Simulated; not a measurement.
# NiSnF6, r2SCAN +U: a self-consistent calculation at fixed positions

Program: an electronic-structure code (development build), plane waves with its own PAW datasets. The cell matches entry 1537436 of the Crystallography Open Database, at 0.960 times its volume per atom.

## Input

Lengths are in Å, energies in eV and positions fractional. Keys for the starting density, mixing and convergence are left out.

```yaml
crystal:
  lattice:
    - [2.54137615, 1.46725997, 4.52600741]
    - [-2.54137615, 1.46725997, 4.52600741]
    - [0.0, -2.9345298, 4.52600741]
  atoms:
    - { symbol: Ni, position: [0.5, 0.5, 0.5] }
    - { symbol: Sn, position: [0.0, 0.0, 0.0] }
    - { symbol: F, position: [0.421, 0.809, 0.019] }
    - { symbol: F, position: [0.019, 0.421, 0.809] }
    - { symbol: F, position: [0.809, 0.019, 0.421] }
    - { symbol: F, position: [0.579, 0.191, 0.981] }
    - { symbol: F, position: [0.981, 0.579, 0.191] }
    - { symbol: F, position: [0.191, 0.981, 0.579] }
kpoints:
  mp_grid: { grid: [4, 4, 4], shift: [0.5, 0.5, 0.5] }
magnetization:
  spin_polarized: true
scf:
  occupations: { method: fermi_dirac }
hamiltonian:
  pseudopotentials: { kind: paw }
  xc: r2scan
  hubbard:
    projectors: all-electron-ortho-atomic
    sites: [{ species: Ni, l: d, u_eff: 3.3 }]
basis:
  ecutwfc: 500
```

## Result

- Free energy: -16742.9541 eV per cell, -2092.8693 eV per atom (its zero depends on the PAW datasets)
- Energy extrapolated to zero smearing: -16742.9541 eV per cell
- Valence electrons: 74
- k-points at the start of the run: 12
- Spin: collinear
- Total spin moment of the cell: about 2.0 μB

Electrons near each atom are the smooth valence density's integral over a sphere (radii in Å: Ni 1.38, Sn 1.40, F 0.96). The spheres may overlap, only waves up to 11 Å⁻¹ are summed, and the values aren't ionic charges. The spin moments are the program's own, from other spheres that don't overlap.

| Atom | Electrons | Spin moment, μB |
|---|---|---|
| Ni 1 | 16.42 | 1.85 |
| Sn 2 | 13.16 | 0.00 |
| F 3 | 6.76 | 0.02 |
| F 4 | 6.76 | 0.02 |
| F 5 | 6.76 | 0.02 |
| F 6 | 6.76 | 0.02 |
| F 7 | 6.76 | 0.02 |
| F 8 | 6.76 | 0.02 |

Eigenvalues of the Hubbard occupation matrices (spin up; spin down):

- Ni 1 3d: 1.00 1.00 1.00 1.00 1.00; 0.06 0.06 1.00 1.00 1.00

Long-wave Fourier components of the smooth valence density, as its integral over the cell times exp(-iG·r), in electrons:

| h k l | d, Å | Re | Im |
|---|---|---|---|
| 1 1 1 | 4.526 | -4.69 | 0.00 |
| 0 0 1 | 4.187 | 0.95 | 0.00 |
| 0 1 0 | 4.187 | 0.95 | 0.00 |
| 1 0 0 | 4.187 | 0.95 | 0.00 |
| 1 1 0 | 3.693 | 19.5 | 0.00 |
| 0 1 1 | 3.693 | 19.5 | 0.00 |
| 1 0 1 | 3.693 | 19.5 | 0.00 |
| 1 2 1 | 2.688 | 23.4 | 0.00 |
| 1 1 2 | 2.688 | 23.4 | 0.00 |
| 2 1 1 | 2.688 | 23.4 | 0.00 |
| 0 1 -1 | 2.541 | 6.06 | 0.00 |
| 1 0 -1 | 2.541 | 6.06 | 0.00 |
| 1 -1 0 | 2.541 | 6.06 | 0.00 |
| 1 2 2 | 2.311 | -9.75 | 0.00 |

This state isn't known to be the ground state.
